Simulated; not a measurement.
# Ge2O4, r2SCAN: a self-consistent calculation at fixed positions

Program: an electronic-structure code (development build), plane waves with its own PAW datasets. The cell is strained, with displaced atoms. It was generated, and needn't be a real material.

## Input

Lengths are in Å, energies in eV and positions fractional. Keys for the starting density, mixing and convergence are left out.

```yaml
crystal:
  lattice:
    - [4.433408, 0.004177, 0.004794]
    - [0.004177, 4.422575, -0.006651]
    - [0.003114, -0.004319, 2.867893]
  atoms:
    - { symbol: Ge, position: [0.98951, 0.001528, 0.059773] }
    - { symbol: Ge, position: [0.494069, 0.502398, 0.450396] }
    - { symbol: O, position: [0.307608, 0.311253, 0.030207] }
    - { symbol: O, position: [0.185866, 0.79538, 0.510587] }
    - { symbol: O, position: [0.715423, 0.699008, 0.002359] }
    - { symbol: O, position: [0.801967, 0.191327, 0.535559] }
kpoints:
  mp_grid: { grid: [4, 4, 6], shift: [0.5, 0.0, 0.5] }
magnetization:
  spin_polarized: false
scf:
  occupations: { method: fermi_dirac }
  lower_state_search: "off"
hamiltonian:
  pseudopotentials: { kind: paw }
  xc: r2scan
basis:
  ecutwfc: 500
```

## Result

- Free energy: -10879.9537 eV per cell, -1813.3256 eV per atom (its zero depends on the PAW datasets)
- Energy extrapolated to zero smearing: -10879.9537 eV per cell
- Valence electrons: 52
- k-points at the start of the run: 48
- Spin: not polarised

Electrons near each atom are the smooth valence density's integral over a sphere (radii in Å: Ge 1.40, O 0.95). The spheres may overlap, only waves up to 11 Å⁻¹ are summed, and the values aren't ionic charges.

| Atom | Electrons |
|---|---|
| Ge 1 | 14.61 |
| Ge 2 | 14.56 |
| O 3 | 5.93 |
| O 4 | 5.87 |
| O 5 | 5.88 |
| O 6 | 5.88 |

Long-wave Fourier components of the smooth valence density, as the integral over the cell of the density times exp(-iG·r), in electrons:

| h k l | d, Å | Re | Im |
|---|---|---|---|
| 1 0 0 | 4.433 | 0.75 | 0.68 |
| 0 1 0 | 4.423 | -0.26 | 0.35 |
| 1 1 0 | 3.134 | 21.0 | 2.28 |
| 1 -1 0 | 3.128 | 21.3 | 0.89 |
| 0 0 1 | 2.868 | -0.17 | -5.89 |
| 1 0 1 | 2.410 | 9.73 | 1.15 |
| 0 1 -1 | 2.410 | 10.7 | -0.40 |
| 1 0 -1 | 2.406 | 11.9 | 0.86 |
| 0 1 1 | 2.403 | 10.6 | -0.06 |
| 2 0 0 | 2.217 | 4.87 | 2.10 |
| 0 2 0 | 2.211 | 5.11 | -0.50 |
| 1 -1 1 | 2.118 | 11.5 | -6.69 |
| 1 1 -1 | 2.116 | -12.5 | 3.97 |
| 1 1 1 | 2.115 | -11.4 | -3.46 |

This state isn't known to be the ground state.
